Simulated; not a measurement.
# Mg2In2, PBE: a self-consistent calculation at fixed positions

Program: an electronic-structure code (development build), plane waves with its own PAW datasets. The cell is a slab in vacuum. It was generated, and needn't be a real material.

## Input

Lengths are in Å, energies in eV and positions fractional. Keys for the starting density, mixing and convergence are left out.

```yaml
crystal:
  lattice:
    - [4.318962, 0.0, 0.0]
    - [-0.105405, 4.349705, 0.0]
    - [0.0, 0.0, 14.595803]
  atoms:
    - { symbol: Mg, position: [0.420286, 0.484826, 0.064014] }
    - { symbol: Mg, position: [0.938995, 0.555744, 0.232524] }
    - { symbol: In, position: [0.037739, 0.96184, 0.078919] }
    - { symbol: In, position: [0.479404, 0.087078, 0.226178] }
kpoints:
  mp_grid: { grid: [4, 4, 1], shift: [0.0, 0.0, 0.0] }
magnetization:
  spin_polarized: false
scf:
  occupations: { method: fermi_dirac }
  lower_state_search: "off"
hamiltonian:
  pseudopotentials: { kind: paw }
  xc: pbe
basis:
  ecutwfc: 420
```

## Result

- Free energy: -15041.7486 eV per cell, -3760.4371 eV per atom (its zero depends on the PAW datasets)
- Energy extrapolated to zero smearing: -15041.7013 eV per cell
- Valence electrons: 46
- k-points at the start of the run: 10
- Spin: not polarised

Electrons near each atom are the smooth valence density's integral over a sphere (radii in Å: Mg 1.40, In 1.40). The spheres may overlap, only waves up to 11 Å⁻¹ are summed, and the values aren't ionic charges.

| Atom | Electrons |
|---|---|
| Mg 1 | 8.87 |
| Mg 2 | 8.84 |
| In 3 | 11.52 |
| In 4 | 11.48 |

Long-wave Fourier components of the smooth valence density, as the integral over the cell of the density times exp(-iG·r), in electrons:

| h k l | d, Å | Re | Im |
|---|---|---|---|
| 0 0 1 | 14.596 | 23.0 | -32.0 |
| 0 0 2 | 7.298 | -7.36 | -21.9 |
| 0 0 3 | 4.865 | -3.47 | -0.94 |
| 0 1 0 | 4.350 | 2.17 | -0.76 |
| 1 0 0 | 4.318 | 0.23 | -4.39 |
| 0 1 1 | 4.168 | -0.21 | -0.95 |
| 0 1 -1 | 4.168 | 2.65 | 2.75 |
| 1 0 1 | 4.140 | 0.45 | -4.99 |
| 1 0 -1 | 4.140 | 2.01 | -5.78 |
| 0 1 2 | 3.736 | -0.26 | 0.27 |
| 0 1 -2 | 3.736 | -1.22 | 4.83 |
| 1 0 2 | 3.716 | -2.50 | -6.85 |
| 1 0 -2 | 3.716 | 5.82 | -4.10 |
| 0 0 4 | 3.649 | 10.3 | -7.43 |

This state isn't known to be the ground state.
